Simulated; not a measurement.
# Lu2Sr2Cu2S6, a composed functional: a self-consistent calculation at fixed positions

Program: an electronic-structure code (development build), plane waves with its own PAW datasets. The cell matches entry 2021612 of the Crystallography Open Database, at 0.974 times its volume per atom.

## Input

Lengths are in Å, energies in eV and positions fractional. Keys for the starting density, mixing and convergence are left out.

```yaml
crystal:
  lattice:
    - [3.876593, 0.0, 0.0]
    - [1.938296, -6.418168, 0.0]
    - [0.0, 0.0, -9.932341]
  atoms:
    - { symbol: Lu, position: [0.0, 0.0, 0.0] }
    - { symbol: Lu, position: [0.0, 0.0, 0.5] }
    - { symbol: Sr, position: [0.74784, 0.50432, 0.75] }
    - { symbol: Sr, position: [0.25216, 0.49568, 0.25] }
    - { symbol: Cu, position: [0.47066, 0.05868, 0.75] }
    - { symbol: Cu, position: [0.52934, 0.94132, 0.25] }
    - { symbol: S, position: [0.36458, 0.27084, 0.9363] }
    - { symbol: S, position: [0.63542, 0.72916, 0.4363] }
    - { symbol: S, position: [0.63542, 0.72916, 0.0637] }
    - { symbol: S, position: [0.36458, 0.27084, 0.5637] }
    - { symbol: S, position: [0.0758, 0.8484, 0.75] }
    - { symbol: S, position: [0.9242, 0.1516, 0.25] }
kpoints:
  mp_grid: { grid: [5, 3, 2], shift: [0.5, 0.5, 0.5] }
magnetization:
  spin_polarized: false
scf:
  occupations: { method: fermi_dirac }
  lower_state_search: "off"
hamiltonian:
  pseudopotentials: { kind: paw }
  xc: { exchange: b88, correlation: pbe }
basis:
  ecutwfc: 420
```

## Result

- Free energy: -55369.8802 eV per cell, -4614.1567 eV per atom (its zero depends on the PAW datasets)
- Energy extrapolated to zero smearing: -55369.8801 eV per cell
- Valence electrons: 144
- k-points at the start of the run: 8
- Spin: not polarised

Electrons near each atom are the smooth valence density's integral over a sphere (radii in Å: Lu 1.40, Sr 1.40, Cu 1.40, S 1.32). The spheres may overlap, only waves up to 11 Å⁻¹ are summed, and the values aren't ionic charges.

| Atom | Electrons |
|---|---|
| Lu 1 | 22.97 |
| Lu 2 | 22.97 |
| Sr 3 | 8.02 |
| Sr 4 | 8.02 |
| Cu 5 | 18.85 |
| Cu 6 | 18.85 |
| S 7 | 5.45 |
| S 8 | 5.45 |
| S 9 | 5.45 |
| S 10 | 5.45 |
| S 11 | 5.54 |
| S 12 | 5.54 |

Long-wave Fourier components of the smooth valence density, as its integral over the cell times exp(-iG·r), in electrons:

| h k l | d, Å | Re | Im |
|---|---|---|---|
| 0 1 0 | 6.418 | 65.3 | 0.00 |
| 0 1 1 | 5.391 | 11.7 | 0.00 |
| 0 1 -1 | 5.391 | -11.7 | 0.00 |
| 0 0 2 | 4.966 | -2.19 | 0.00 |
| 0 1 2 | 3.928 | 15.4 | 0.00 |
| 0 1 -2 | 3.928 | 15.4 | 0.00 |
| 1 0 0 | 3.711 | 3.82 | 0.00 |
| 1 1 0 | 3.711 | 3.82 | 0.00 |
| 1 0 1 | 3.476 | 1.88 | 0.00 |
| 1 0 -1 | 3.476 | -1.88 | 0.00 |
| 1 1 1 | 3.476 | -1.88 | 0.00 |
| 1 1 -1 | 3.476 | 1.88 | 0.00 |
| 0 2 0 | 3.209 | 54.3 | 0.00 |
| 0 2 1 | 3.054 | 13.9 | 0.00 |

This state isn't known to be the ground state.
